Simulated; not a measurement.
# SnGe3Ca2Be4, r2SCAN: a self-consistent calculation at fixed positions

Program: an electronic-structure code (development build), plane waves with its own PAW datasets. The cell is a crystal's, with a point defect. It was generated, and needn't be a real material.

## Input

Lengths are in Å, energies in eV and positions fractional. Keys for the starting density, mixing and convergence are left out.

```yaml
crystal:
  lattice:
    - [4.156232, -0.021682, -0.000924]
    - [-0.021682, 4.091162, -0.050733]
    - [-0.002279, -0.125192, 10.471311]
  atoms:
    - { symbol: Sn, position: [0.216491, 0.242316, 0.366069] }
    - { symbol: Ge, position: [0.776372, 0.71754, 0.634885] }
    - { symbol: Ca, position: [0.266581, 0.26149, 0.76421] }
    - { symbol: Ca, position: [0.818928, 0.692716, 0.269123] }
    - { symbol: Be, position: [0.288491, 0.230263, 0.124136] }
    - { symbol: Be, position: [0.790932, 0.680057, 0.877937] }
    - { symbol: Ge, position: [0.771627, 0.235, 0.027476] }
    - { symbol: Ge, position: [0.298881, 0.765302, 0.011802] }
    - { symbol: Be, position: [0.747817, 0.228907, 0.494271] }
    - { symbol: Be, position: [0.229683, 0.759277, 0.508063] }
kpoints:
  mp_grid: { grid: [4, 5, 2], shift: [0.0, 0.5, 0.5] }
magnetization:
  spin_polarized: false
scf:
  occupations: { method: fermi_dirac }
  lower_state_search: "off"
hamiltonian:
  pseudopotentials: { kind: paw }
  xc: r2scan
basis:
  ecutwfc: 500
```

## Result

- Free energy: -22965.0216 eV per cell, -2296.5022 eV per atom (its zero depends on the PAW datasets)
- Energy extrapolated to zero smearing: -22965.0019 eV per cell
- Valence electrons: 84
- k-points at the start of the run: 20
- Spin: not polarised

Electrons near each atom are the smooth valence density's integral over a sphere (radii in Å: Sn 1.40, Ge 1.40, Ca 1.40, Be 1.31). The spheres may overlap, only waves up to 11 Å⁻¹ are summed, and the values aren't ionic charges.

| Atom | Electrons |
|---|---|
| Sn 1 | 12.64 |
| Ge 2 | 13.03 |
| Ca 3 | 8.39 |
| Ca 4 | 8.53 |
| Be 5 | 2.08 |
| Be 6 | 1.73 |
| Ge 7 | 13.04 |
| Ge 8 | 13.05 |
| Be 9 | 1.76 |
| Be 10 | 1.75 |

Long-wave Fourier components of the smooth valence density, as its integral over the cell times exp(-iG·r), in electrons:

| h k l | d, Å | Re | Im |
|---|---|---|---|
| 0 0 1 | 10.469 | 7.63 | -3.07 |
| 0 0 2 | 5.234 | 7.96 | -3.40 |
| 1 0 0 | 4.156 | 4.56 | 0.90 |
| 0 1 0 | 4.090 | -2.79 | 0.30 |
| 1 0 -1 | 3.864 | -2.05 | 1.53 |
| 1 0 1 | 3.862 | -7.84 | -5.22 |
| 0 1 -1 | 3.841 | 8.13 | -1.09 |
| 0 1 1 | 3.779 | -1.95 | -2.66 |
| 0 0 3 | 3.490 | 33.6 | -7.04 |
| 0 1 -2 | 3.262 | -10.6 | -0.36 |
| 1 0 -2 | 3.256 | -22.7 | -0.81 |
| 1 0 2 | 3.254 | 14.9 | 1.20 |
| 0 1 2 | 3.186 | 19.6 | 1.68 |
| 1 -1 0 | 2.931 | 7.18 | -2.63 |

This state isn't known to be the ground state.
